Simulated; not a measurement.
# KBr, Hartree-Fock: a self-consistent calculation at fixed positions

Program: an electronic-structure code (development build), plane waves with its own PAW datasets. The cell is a known structure type with other elements put in, at an estimated volume. It was generated, and needn't be a real material.

## Input

Lengths are in Å, energies in eV and positions fractional. Keys for the starting density, mixing and convergence are left out.

```yaml
crystal:
  lattice:
    - [0.0, 3.363083, 3.363083]
    - [3.363083, 0.0, 3.363083]
    - [3.363083, 3.363083, 0.0]
  atoms:
    - { symbol: K, position: [0.0, 0.0, 0.0] }
    - { symbol: Br, position: [0.5, 0.5, 0.5] }
kpoints:
  mp_grid: { grid: [3, 3, 3], shift: [0, 0, 0] }
magnetization:
  spin_polarized: false
scf:
  occupations: { method: gaussian, width: 0.087 }
hamiltonian:
  pseudopotentials: { kind: paw }
  xc: hf
basis:
  ecutwfc: 420
```

## Result

The hybrid ran on the mesh above. Its free energy and density were then corrected to a 5×5×5 mesh, by adding the change that a PBE run showed between the two meshes.

- Free energy: -4269.8803 eV per cell, -2134.9402 eV per atom (its zero depends on the PAW datasets)
- Valence electrons: 16
- k-points at the start of the run: 4
- Spin: not polarised

Electrons near each atom are the smooth valence density's integral over a sphere (radii in Å: K 1.40, Br 1.40). The spheres may overlap, only waves up to 11 Å⁻¹ are summed, and the values aren't ionic charges.

| Atom | Electrons |
|---|---|
| K 1 | 7.80 |
| Br 2 | 6.15 |

Long-wave Fourier components of the smooth valence density, as its integral over the cell times exp(-iG·r), in electrons:

| h k l | d, Å | Re | Im |
|---|---|---|---|
| 0 0 1 | 3.883 | 1.82 | 0.00 |
| 0 1 0 | 3.883 | 1.82 | 0.00 |
| 1 0 0 | 3.883 | 1.82 | 0.00 |
| 1 1 1 | 3.883 | 1.82 | 0.00 |
| 0 1 1 | 3.363 | 9.09 | 0.00 |
| 1 0 1 | 3.363 | 9.09 | 0.00 |
| 1 1 0 | 3.363 | 9.09 | 0.00 |
| 0 1 -1 | 2.378 | 5.45 | 0.00 |
| 1 0 -1 | 2.378 | 5.45 | 0.00 |
| 1 1 2 | 2.378 | 5.45 | 0.00 |
| 1 2 1 | 2.378 | 5.45 | 0.00 |
| 1 -1 0 | 2.378 | 5.45 | 0.00 |
| 2 1 1 | 2.378 | 5.45 | 0.00 |
| 0 1 2 | 2.028 | 2.29 | 0.00 |

This state isn't known to be the ground state.
